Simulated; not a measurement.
# Na4Ag2Sb2, PBE: a self-consistent calculation at fixed positions

Program: an electronic-structure code (development build), plane waves with its own PAW datasets. The cell is a crystal's, with a point defect. It was generated, and needn't be a real material.

## Input

Lengths are in Å, energies in eV and positions fractional. Keys for the starting density, mixing and convergence are left out.

```yaml
crystal:
  lattice:
    - [4.570312, 3.84188, -0.007539]
    - [4.549508, -3.81742, 0.013346]
    - [-0.003608, 0.015256, -5.650061]
  atoms:
    - { symbol: Na, position: [0.678227, 0.992036, 0.742833] }
    - { symbol: Na, position: [0.336402, 0.030664, 0.248275] }
    - { symbol: Na, position: [0.970434, 0.668417, 0.254332] }
    - { symbol: Ag, position: [0.034826, 0.317064, 0.740009] }
    - { symbol: Ag, position: [0.506334, 0.496211, 0.997383] }
    - { symbol: Na, position: [0.509001, 0.502547, 0.502824] }
    - { symbol: Sb, position: [0.217643, 0.783806, 0.761754] }
    - { symbol: Sb, position: [0.78941, 0.209434, 0.267671] }
kpoints:
  mp_grid: { grid: [3, 3, 3], shift: [0.0, 0.0, 0.5] }
magnetization:
  spin_polarized: false
scf:
  occupations: { method: fermi_dirac }
  lower_state_search: "off"
hamiltonian:
  pseudopotentials: { kind: paw }
  xc: pbe
basis:
  ecutwfc: 420
```

## Result

- Free energy: -34096.9070 eV per cell, -4262.1134 eV per atom (its zero depends on the PAW datasets)
- Energy extrapolated to zero smearing: -34096.8969 eV per cell
- Valence electrons: 104
- k-points at the start of the run: 14
- Spin: not polarised

Electrons near each atom are the smooth valence density's integral over a sphere (radii in Å: Na 1.40, Ag 1.40, Sb 1.40). The spheres may overlap, only waves up to 11 Å⁻¹ are summed, and the values aren't ionic charges.

| Atom | Electrons |
|---|---|
| Na 1 | 8.28 |
| Na 2 | 8.28 |
| Na 3 | 8.27 |
| Ag 4 | 17.86 |
| Ag 5 | 18.15 |
| Na 6 | 8.63 |
| Sb 7 | 13.21 |
| Sb 8 | 13.22 |

Long-wave Fourier components of the smooth valence density, as the integral over the cell of the density times exp(-iG·r), in electrons:

| h k l | d, Å | Re | Im |
|---|---|---|---|
| 1 0 0 | 5.881 | -2.40 | -0.84 |
| 0 1 0 | 5.849 | -13.9 | -9.70 |
| 0 0 1 | 5.650 | 6.74 | 9.17 |
| 1 1 0 | 4.560 | 23.8 | -6.58 |
| 1 0 1 | 4.081 | 4.36 | 5.16 |
| 0 1 -1 | 4.074 | -4.43 | 5.45 |
| 1 0 -1 | 4.067 | -21.8 | -9.15 |
| 0 1 1 | 4.054 | -10.6 | -1.07 |
| 1 -1 0 | 3.830 | -7.89 | 6.93 |
| 1 1 -1 | 3.551 | 1.89 | 2.60 |
| 1 1 1 | 3.546 | 12.8 | -1.62 |
| 1 -1 1 | 3.178 | -16.7 | -3.15 |
| 1 -1 -1 | 3.162 | 30.7 | -1.49 |
| 2 0 0 | 2.940 | 13.6 | -3.24 |

This state isn't known to be the ground state.
